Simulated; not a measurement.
# RbHgF3O6, r2SCAN: a self-consistent calculation at fixed positions

Program: an electronic-structure code (development build), plane waves with its own PAW datasets. The cell is a slab in vacuum. It was generated, and needn't be a real material.

## Input

Lengths are in Å, energies in eV and positions fractional. Keys for the starting density, mixing and convergence are left out.

```yaml
crystal:
  lattice:
    - [5.541734, 0.0, 0.0]
    - [0.346947, -5.51618, 0.0]
    - [0.0, 0.0, 21.12863483]
  atoms:
    - { symbol: Rb, position: [0.03091, 0.006457, 0.5950359] }
    - { symbol: Hg, position: [0.496384, 0.519962, 0.4629967] }
    - { symbol: F, position: [0.51236, 0.025192, 0.46329413] }
    - { symbol: F, position: [0.999871, 0.518231, 0.46711516] }
    - { symbol: F, position: [0.532543, 0.532335, 0.59770236] }
    - { symbol: O, position: [0.227777, 0.027024, 0.46284051] }
    - { symbol: O, position: [0.754199, 0.024148, 0.4632245] }
    - { symbol: O, position: [0.984809, 0.487707, 0.40229764] }
    - { symbol: O, position: [0.99031, 0.509148, 0.53498182] }
    - { symbol: O, position: [0.503026, 0.265378, 0.58547976] }
    - { symbol: O, position: [0.497174, 0.828737, 0.59348432] }
kpoints:
  mp_grid: { grid: [3, 3, 1], shift: [0.5, 0.5, 0.0] }
magnetization:
  spin_polarized: false
scf:
  occupations: { method: fermi_dirac, width: 0.0154 }
  lower_state_search: "off"
hamiltonian:
  pseudopotentials: { kind: paw }
  xc: r2scan
efield:
  axis: 3
  dipole_correction: true
basis:
  ecutwfc: 500
```

## Result

- Free energy: -22907.7301 eV per cell, -2082.5209 eV per atom (its zero depends on the PAW datasets)
- Energy extrapolated to zero smearing: -22907.7182 eV per cell
- Valence electrons: 86
- k-points at the start of the run: 5
- Spin: not polarised

Electrons near each atom are the smooth valence density's integral over a sphere (radii in Å: Rb 1.40, Hg 1.40, F 0.96, O 0.95). The spheres may overlap, only waves up to 11 Å⁻¹ are summed, and the values aren't ionic charges.

| Atom | Electrons |
|---|---|
| Rb 1 | 7.46 |
| Hg 2 | 18.24 |
| F 3 | 6.91 |
| F 4 | 6.95 |
| F 5 | 6.65 |
| O 6 | 5.28 |
| O 7 | 5.60 |
| O 8 | 5.48 |
| O 9 | 5.45 |
| O 10 | 5.36 |
| O 11 | 5.31 |

Long-wave Fourier components of the smooth valence density, as its integral over the cell times exp(-iG·r), in electrons:

| h k l | d, Å | Re | Im |
|---|---|---|---|
| 0 0 1 | 21.129 | -78.2 | 2.83 |
| 0 0 2 | 10.564 | 57.6 | -2.14 |
| 0 0 3 | 7.043 | -31.2 | -3.74 |
| 1 0 0 | 5.531 | -15.8 | 0.99 |
| 0 1 0 | 5.516 | -14.2 | 0.40 |
| 1 0 1 | 5.351 | 14.8 | -4.85 |
| 1 0 -1 | 5.351 | 14.4 | 3.10 |
| 0 1 1 | 5.337 | 12.5 | 4.24 |
| 0 1 -1 | 5.337 | 14.1 | -4.70 |
| 0 0 4 | 5.282 | 7.18 | 13.8 |
| 1 0 2 | 4.900 | -11.7 | 5.81 |
| 1 0 -2 | 4.900 | -11.0 | -4.68 |
| 0 1 2 | 4.890 | -9.59 | -7.26 |
| 0 1 -2 | 4.890 | -11.9 | 6.92 |

This state isn't known to be the ground state.
